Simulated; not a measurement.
# Si8N11Na4, PBE: a self-consistent calculation at fixed positions

Program: an electronic-structure code (development build), plane waves with its own PAW datasets. The cell is a crystal's, with a point defect. It was generated, and needn't be a real material.

## Input

Lengths are in Å, energies in eV and positions fractional. Keys for the starting density, mixing and convergence are left out.

```yaml
crystal:
  lattice:
    - [4.726849, 2.845918, 0.134648]
    - [4.611512, -2.647442, -0.004196]
    - [-0.134421, -0.246195, -9.756816]
  atoms:
    - { symbol: Si, position: [0.02251, 0.324133, 0.997418] }
    - { symbol: Si, position: [0.022646, 0.32098, 0.497709] }
    - { symbol: Si, position: [0.984952, 0.675736, 0.25168] }
    - { symbol: Si, position: [0.985463, 0.676377, 0.748423] }
    - { symbol: Si, position: [0.687491, 0.969857, 0.995677] }
    - { symbol: Si, position: [0.676029, 0.982899, 0.503333] }
    - { symbol: Si, position: [0.32639, 0.016656, 0.245026] }
    - { symbol: Si, position: [0.318691, 0.017531, 0.743763] }
    - { symbol: "N", position: [0.068878, 0.381833, 0.313506] }
    - { symbol: "N", position: [0.081095, 0.373357, 0.816067] }
    - { symbol: "N", position: [0.921565, 0.623176, 0.065407] }
    - { symbol: "N", position: [0.923587, 0.625584, 0.564679] }
    - { symbol: "N", position: [0.63729, 0.924766, 0.310082] }
    - { symbol: "N", position: [0.625634, 0.926984, 0.813692] }
    - { symbol: "N", position: [0.37468, 0.074761, 0.061562] }
    - { symbol: "N", position: [0.375043, 0.072001, 0.562297] }
    - { symbol: "N", position: [0.20346, 0.79746, 0.764782] }
    - { symbol: "N", position: [0.803944, 0.201738, 0.00695] }
    - { symbol: "N", position: [0.804195, 0.191912, 0.507962] }
    - { symbol: Na, position: [0.335855, 0.658134, 0.014952] }
    - { symbol: Na, position: [0.337202, 0.662955, 0.514108] }
    - { symbol: Na, position: [0.651154, 0.353874, 0.261213] }
    - { symbol: Na, position: [0.646187, 0.346204, 0.761313] }
kpoints:
  mp_grid: { grid: [4, 4, 2], shift: [0.5, 0.5, 0.0] }
magnetization:
  spin_polarized: false
scf:
  occupations: { method: gaussian, width: 0.0169 }
  lower_state_search: "off"
hamiltonian:
  pseudopotentials: { kind: paw }
  xc: pbe
total_charge: -1
basis:
  ecutwfc: 420
```

## Result

- Free energy: -15258.9511 eV per cell, -663.4327 eV per atom (its zero depends on the PAW datasets)
- Energy extrapolated to zero smearing: -15258.9505 eV per cell
- Valence electrons: 124
- k-points at the start of the run: 16
- Spin: not polarised

Electrons near each atom are the smooth valence density's integral over a sphere (radii in Å: Si 1.40, N 1.02, Na 1.40). The spheres may overlap, only waves up to 11 Å⁻¹ are summed, and the values aren't ionic charges.

| Atom | Electrons |
|---|---|
| Si 1 | 6.17 |
| Si 2 | 5.93 |
| Si 3 | 5.36 |
| Si 4 | 6.04 |
| Si 5 | 5.83 |
| Si 6 | 6.04 |
| Si 7 | 4.81 |
| Si 8 | 5.95 |
| N 9 | 5.37 |
| N 10 | 5.38 |
| N 11 | 5.41 |
| N 12 | 5.39 |
| N 13 | 5.27 |
| N 14 | 5.31 |
| N 15 | 5.27 |
| N 16 | 5.34 |
| N 17 | 5.37 |
| N 18 | 5.30 |
| N 19 | 5.33 |
| Na 20 | 8.50 |
| Na 21 | 8.49 |
| Na 22 | 8.49 |
| Na 23 | 8.51 |

Long-wave Fourier components of the smooth valence density, as its integral over the cell times exp(-iG·r), in electrons:

| h k l | d, Å | Re | Im |
|---|---|---|---|
| 0 0 1 | 9.745 | 0.57 | 4.70 |
| 0 0 2 | 4.872 | 4.06 | -0.71 |
| 1 0 0 | 4.816 | -4.15 | 3.34 |
| 1 1 0 | 4.665 | 1.43 | 0.66 |
| 0 1 0 | 4.645 | -4.91 | -3.02 |
| 1 0 -1 | 4.418 | -4.46 | -1.15 |
| 1 1 -1 | 4.251 | 0.62 | -4.15 |
| 0 1 1 | 4.241 | -3.73 | 1.83 |
| 1 0 1 | 4.223 | 4.37 | 0.17 |
| 1 1 1 | 4.165 | -0.32 | 3.98 |
| 0 1 -1 | 4.147 | 2.97 | -1.73 |
| 1 0 -2 | 3.527 | 7.67 | -10.8 |
| 1 1 -2 | 3.414 | 3.94 | 0.03 |
| 0 1 2 | 3.412 | 7.65 | 9.94 |

This state isn't known to be the ground state.
